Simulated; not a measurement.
# Cr3Si6, PBE: a self-consistent calculation at fixed positions

Program: an electronic-structure code (development build), plane waves with its own PAW datasets. The cell matches entry 1010033 of the Crystallography Open Database, at 0.971 times its volume per atom.

## Input

Lengths are in Å, energies in eV and positions fractional. Keys for the starting density, mixing and convergence are left out.

```yaml
crystal:
  lattice:
    - [2.189027, 3.791501, 0.0]
    - [-2.189027, 3.791501, 0.0]
    - [0.0, 0.0, 6.287882]
  atoms:
    - { symbol: Cr, position: [0.5, 0.0, 0.8333] }
    - { symbol: Cr, position: [0.0, 0.5, 0.16663] }
    - { symbol: Cr, position: [0.5, 0.5, 0.49997] }
    - { symbol: Si, position: [0.1667, 0.6666, 0.8333] }
    - { symbol: Si, position: [0.3334, 0.8333, 0.16663] }
    - { symbol: Si, position: [0.1667, 0.1667, 0.49997] }
    - { symbol: Si, position: [0.8333, 0.3334, 0.8333] }
    - { symbol: Si, position: [0.6666, 0.1667, 0.16663] }
    - { symbol: Si, position: [0.8333, 0.8333, 0.49997] }
kpoints:
  mp_grid: { grid: [5, 5, 3], shift: [0.0, 0.0, 0.0] }
magnetization:
  spin_polarized: false
scf:
  occupations: { method: fermi_dirac }
  lower_state_search: "off"
hamiltonian:
  pseudopotentials: { kind: paw }
  xc: pbe
basis:
  ecutwfc: 420
```

## Result

- Free energy: -13951.2710 eV per cell, -1550.1412 eV per atom (its zero depends on the PAW datasets)
- Energy extrapolated to zero smearing: -13951.2596 eV per cell
- Valence electrons: 66
- k-points at the start of the run: 10
- Spin: not polarised

Electrons near each atom are the smooth valence density's integral over a sphere (radii in Å: Cr 1.40, Si 1.40). The spheres may overlap, only waves up to 11 Å⁻¹ are summed, and the values aren't ionic charges.

| Atom | Electrons |
|---|---|
| Cr 1 | 14.10 |
| Cr 2 | 14.10 |
| Cr 3 | 14.10 |
| Si 4 | 4.01 |
| Si 5 | 4.01 |
| Si 6 | 4.01 |
| Si 7 | 4.01 |
| Si 8 | 4.01 |
| Si 9 | 4.01 |

Long-wave Fourier components of the smooth valence density, as its integral over the cell times exp(-iG·r), in electrons:

| h k l | d, Å | Re | Im |
|---|---|---|---|
| 0 1 0 | 3.792 | -8.96 | 0.00 |
| 1 0 0 | 3.792 | -8.96 | 0.00 |
| 1 1 0 | 3.792 | -8.96 | 0.00 |
| 0 1 1 | 3.247 | 8.63 | 14.9 |
| 0 1 -1 | 3.247 | 8.63 | -14.9 |
| 1 0 1 | 3.247 | 8.64 | -14.9 |
| 1 0 -1 | 3.247 | 8.64 | 14.9 |
| 1 1 1 | 3.247 | -17.3 | 0.00 |
| 1 1 -1 | 3.247 | -17.3 | 0.00 |
| 0 1 2 | 2.420 | -7.54 | 13.1 |
| 0 1 -2 | 2.420 | -7.54 | -13.1 |
| 1 0 2 | 2.420 | -7.53 | -13.1 |
| 1 0 -2 | 2.420 | -7.53 | 13.1 |
| 1 1 2 | 2.420 | 15.1 | 0.01 |

This state isn't known to be the ground state.
